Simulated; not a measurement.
# Ta2S4, revPBE with spin-orbit coupling: a self-consistent calculation at fixed positions

Program: an electronic-structure code (development build), plane waves with its own PAW datasets. The cell is a known structure type with other elements put in, at an estimated volume, with no exact symmetry. It was generated, and needn't be a real material.

## Input

Lengths are in Å, energies in eV and positions fractional. Keys for the starting density, mixing and convergence are left out.

```yaml
crystal:
  lattice:
    - [3.13404584, 0.05071555, 0.10461985]
    - [-1.52310099, 2.73341601, -0.06463529]
    - [0.38189191, -0.05195139, 12.58014585]
  atoms:
    - { symbol: Ta, position: [0.010515, 0.997914, 0.250142] }
    - { symbol: Ta, position: [0.980283, 0.003589, 0.749536] }
    - { symbol: S, position: [0.332951, 0.666047, 0.116303] }
    - { symbol: S, position: [0.653304, 0.324637, 0.623184] }
    - { symbol: S, position: [0.334825, 0.670164, 0.381382] }
    - { symbol: S, position: [0.660564, 0.342456, 0.878229] }
kpoints:
  mp_grid: { grid: [6, 6, 2], shift: [0.0, 0.5, 0.5] }
magnetization:
  noncollinear: true
  spin_orbit: true
scf:
  occupations: { method: fermi_dirac, width: 0.0104 }
hamiltonian:
  pseudopotentials: { kind: paw_fr }
  xc: revpbe
basis:
  ecutwfc: 420
```

## Result

- Free energy: -23550.8899 eV per cell, -3925.1483 eV per atom (its zero depends on the PAW datasets)
- Energy extrapolated to zero smearing: -23550.8893 eV per cell
- Valence electrons: 50
- k-points at the start of the run: 36
- Spin: spinor wavefunctions, with every site's spin moment under 0.01 μB

Electrons near each atom are the smooth valence density's integral over a sphere (radii in Å: Ta 1.40, S 1.32). The spheres may overlap, only waves up to 11 Å⁻¹ are summed, and the values aren't ionic charges.

| Atom | Electrons |
|---|---|
| Ta 1 | 11.46 |
| Ta 2 | 11.59 |
| S 3 | 5.48 |
| S 4 | 5.57 |
| S 5 | 5.50 |
| S 6 | 5.55 |

Long-wave Fourier components of the smooth valence density, as its integral over the cell times exp(-iG·r), in electrons:

| h k l | d, Å | Re | Im |
|---|---|---|---|
| 0 0 1 | 12.560 | 0.04 | 0.26 |
| 0 0 2 | 6.280 | -20.5 | -0.03 |
| 0 0 3 | 4.187 | 0.31 | -0.49 |
| 0 0 4 | 3.140 | 2.56 | -0.01 |
| 1 0 0 | 2.760 | 7.04 | 0.22 |
| 0 1 0 | 2.758 | 7.37 | -0.05 |
| 1 0 1 | 2.725 | -6.24 | -0.20 |
| 0 1 -1 | 2.699 | -5.61 | 0.15 |
| 0 1 1 | 2.688 | 5.11 | 0.00 |
| 1 -1 0 | 2.684 | 7.29 | 0.23 |
| 1 0 -1 | 2.667 | 6.05 | 0.24 |
| 1 -1 1 | 2.657 | 3.83 | 0.06 |
| 1 -1 -1 | 2.593 | -3.48 | -0.12 |
| 1 0 2 | 2.576 | -11.0 | -0.49 |

This state isn't known to be the ground state.
